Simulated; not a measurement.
# Sn4, PBE: a self-consistent calculation at fixed positions

Program: an electronic-structure code (development build), plane waves with its own PAW datasets. The cell is a known structure type with other elements put in, then strained and with its atoms displaced. It was generated, and needn't be a real material.

## Input

Lengths are in Å, energies in eV and positions fractional. Keys for the starting density, mixing and convergence are left out.

```yaml
crystal:
  lattice:
    - [1.747034, 2.904015, -0.009945]
    - [-1.69004, 2.87111, 0.084953]
    - [-0.307311, 0.140239, 10.907525]
  atoms:
    - { symbol: Sn, position: [0.016214, 0.993991, 0.994758] }
    - { symbol: Sn, position: [0.021181, 0.984193, 0.494213] }
    - { symbol: Sn, position: [0.341283, 0.34048, 0.754142] }
    - { symbol: Sn, position: [0.641319, 0.678076, 0.250606] }
kpoints:
  mp_grid: { grid: [6, 6, 2], shift: [0.0, 0.0, 0.5] }
magnetization:
  spin_polarized: false
scf:
  occupations: { method: fermi_dirac }
  lower_state_search: "off"
hamiltonian:
  pseudopotentials: { kind: paw }
  xc: pbe
basis:
  ecutwfc: 420
```

## Result

- Free energy: -24096.3620 eV per cell, -6024.0905 eV per atom (its zero depends on the PAW datasets)
- Energy extrapolated to zero smearing: -24096.3079 eV per cell
- Valence electrons: 56
- k-points at the start of the run: 36
- Spin: not polarised

Electrons near each atom are the smooth valence density's integral over a sphere (radii in Å: Sn 1.40). The spheres may overlap, only waves up to 11 Å⁻¹ are summed, and the values aren't ionic charges.

| Atom | Electrons |
|---|---|
| Sn 1 | 12.14 |
| Sn 2 | 12.13 |
| Sn 3 | 12.13 |
| Sn 4 | 12.12 |

Long-wave Fourier components of the smooth valence density, as its integral over the cell times exp(-iG·r), in electrons:

| h k l | d, Å | Re | Im |
|---|---|---|---|
| 0 0 1 | 10.892 | 0.30 | -0.05 |
| 0 0 2 | 5.446 | -0.03 | 2.28 |
| 0 0 3 | 3.631 | -0.61 | -0.07 |
| 1 0 0 | 2.977 | 6.55 | -2.41 |
| 0 1 0 | 2.924 | 8.09 | 1.54 |
| 1 0 -1 | 2.898 | -12.7 | -0.63 |
| 1 1 0 | 2.886 | 9.10 | -0.74 |
| 0 1 1 | 2.869 | 13.5 | -1.50 |
| 1 0 1 | 2.847 | 12.4 | 0.70 |
| 1 1 1 | 2.809 | -14.0 | 0.00 |
| 0 1 -1 | 2.782 | -13.3 | 0.13 |
| 1 1 -1 | 2.772 | 13.6 | -0.05 |
| 0 0 4 | 2.723 | 29.5 | 1.16 |
| 1 0 -2 | 2.652 | 22.4 | -1.99 |

This state isn't known to be the ground state.
